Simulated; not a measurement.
# PdS2, PBE0: a self-consistent calculation at fixed positions

Program: an electronic-structure code (development build), plane waves with its own PAW datasets. The cell is a known structure type with other elements put in, at an estimated volume. It was generated, and needn't be a real material.

## Input

Lengths are in Å, energies in eV and positions fractional. Keys for the starting density, mixing and convergence are left out.

```yaml
crystal:
  lattice:
    - [3.52925513, 0.0, 0.0]
    - [-1.76462706, 3.05642498, 0.0]
    - [0.0, 0.0, 5.00894218]
  atoms:
    - { symbol: Pd, position: [0.0, 0.0, 0.0] }
    - { symbol: S, position: [0.33333, 0.66667, 0.2492] }
    - { symbol: S, position: [0.66667, 0.33333, 0.7508] }
kpoints:
  mp_grid: { grid: [4, 4, 2], shift: [0, 0, 0] }
magnetization:
  spin_polarized: false
scf:
  occupations: { method: fermi_dirac }
hamiltonian:
  pseudopotentials: { kind: paw }
  xc: pbe0
basis:
  ecutwfc: 420
```

## Result

The hybrid ran on the mesh above. Its free energy and density were then corrected to a 6×6×4 mesh, by adding the change that a PBE run showed between the two meshes.

- Free energy: -8780.5400 eV per cell, -2926.8467 eV per atom (its zero depends on the PAW datasets)
- Valence electrons: 30
- k-points at the start of the run: 8
- Spin: not polarised

Electrons near each atom are the smooth valence density's integral over a sphere (radii in Å: Pd 1.40, S 1.32). The spheres may overlap, only waves up to 11 Å⁻¹ are summed, and the values aren't ionic charges.

| Atom | Electrons |
|---|---|
| Pd 1 | 17.59 |
| S 2 | 5.30 |
| S 3 | 5.30 |

Long-wave Fourier components of the smooth valence density, as the integral over the cell of the density times exp(-iG·r), in electrons:

| h k l | d, Å | Re | Im |
|---|---|---|---|
| 0 0 1 | 5.009 | 15.1 | 0.00 |
| 0 1 0 | 3.056 | 9.08 | 0.00 |
| 1 0 0 | 3.056 | 9.08 | 0.00 |
| 1 -1 0 | 3.056 | 9.08 | 0.00 |
| 1 0 1 | 2.609 | 6.83 | 0.00 |
| 1 0 -1 | 2.609 | 13.5 | 0.00 |
| 0 1 1 | 2.609 | 13.5 | 0.00 |
| 0 1 -1 | 2.609 | 6.83 | 0.00 |
| 1 -1 1 | 2.609 | 13.5 | 0.00 |
| 1 -1 -1 | 2.609 | 6.83 | 0.00 |
| 0 0 2 | 2.505 | 6.37 | 0.00 |
| 0 1 2 | 1.937 | 7.61 | 0.00 |
| 0 1 -2 | 1.937 | 7.63 | 0.00 |
| 1 0 2 | 1.937 | 7.63 | 0.00 |

This state isn't known to be the ground state.
